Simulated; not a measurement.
# Ga2O6Na4, a composed functional: a self-consistent calculation at fixed positions

Program: an electronic-structure code (development build), plane waves with its own PAW datasets. The cell is a known structure type with other elements put in, at an estimated volume. It was generated, and needn't be a real material.

## Input

Lengths are in Å, energies in eV and positions fractional. Keys for the starting density, mixing and convergence are left out.

```yaml
crystal:
  lattice:
    - [0.0, 6.043479, 0.0]
    - [5.235339, -3.02174, 0.0]
    - [0.0, 0.0, -4.82876]
  atoms:
    - { symbol: Ga, position: [0.166, 0.0, 0.437] }
    - { symbol: Ga, position: [0.834, 0.0, 0.937] }
    - { symbol: O, position: [0.416, 0.26, 0.5] }
    - { symbol: O, position: [0.584, 0.74, 0.0] }
    - { symbol: O, position: [0.156, 0.74, 0.5] }
    - { symbol: O, position: [0.844, 0.26, 0.0] }
    - { symbol: Na, position: [0.505, 0.332, 0.0] }
    - { symbol: Na, position: [0.495, 0.668, 0.5] }
    - { symbol: Na, position: [0.173, 0.668, 0.0] }
    - { symbol: Na, position: [0.827, 0.332, 0.5] }
    - { symbol: O, position: [0.077, 0.0, 0.105] }
    - { symbol: O, position: [0.923, 0.0, 0.605] }
kpoints:
  mp_grid: { grid: [4, 4, 4], shift: [0.0, 0.0, 0.0] }
magnetization:
  spin_polarized: false
scf:
  occupations: { method: fermi_dirac }
  lower_state_search: "off"
hamiltonian:
  pseudopotentials: { kind: paw }
  xc: { exchange: r2scan, correlation: pbe }
basis:
  ecutwfc: 500
```

## Result

- Free energy: -16943.0266 eV per cell, -1411.9189 eV per atom (its zero depends on the PAW datasets)
- Energy extrapolated to zero smearing: -16942.8395 eV per cell
- Valence electrons: 98
- k-points at the start of the run: 21
- Spin: not polarised

Electrons near each atom are the smooth valence density's integral over a sphere (radii in Å: Ga 1.40, O 0.95, Na 1.40). The spheres may overlap, only waves up to 11 Å⁻¹ are summed, and the values aren't ionic charges.

| Atom | Electrons |
|---|---|
| Ga 1 | 16.28 |
| Ga 2 | 16.28 |
| O 3 | 5.87 |
| O 4 | 5.87 |
| O 5 | 5.87 |
| O 6 | 5.87 |
| Na 7 | 8.40 |
| Na 8 | 8.40 |
| Na 9 | 8.40 |
| Na 10 | 8.40 |
| O 11 | 5.96 |
| O 12 | 5.96 |

Long-wave Fourier components of the smooth valence density, as its integral over the cell times exp(-iG·r), in electrons:

| h k l | d, Å | Re | Im |
|---|---|---|---|
| 0 1 0 | 5.235 | 16.4 | 0.00 |
| 1 0 0 | 5.234 | 9.21 | 0.00 |
| 1 -1 0 | 5.234 | 9.21 | 0.00 |
| 1 0 1 | 3.549 | -9.31 | 13.1 |
| 1 0 -1 | 3.549 | 9.31 | 13.1 |
| 1 -1 1 | 3.549 | -9.31 | 13.1 |
| 1 -1 -1 | 3.549 | 9.31 | 13.1 |
| 1 1 0 | 3.022 | 34.7 | 0.00 |
| 1 -2 0 | 3.022 | 34.7 | 0.00 |
| 2 -1 0 | 3.022 | -32.2 | 0.00 |
| 0 2 0 | 2.618 | -4.68 | 0.00 |
| 2 0 0 | 2.617 | 2.92 | 0.00 |
| 2 -2 0 | 2.617 | 2.92 | 0.00 |
| 1 1 1 | 2.562 | -7.78 | 19.0 |

This state isn't known to be the ground state.
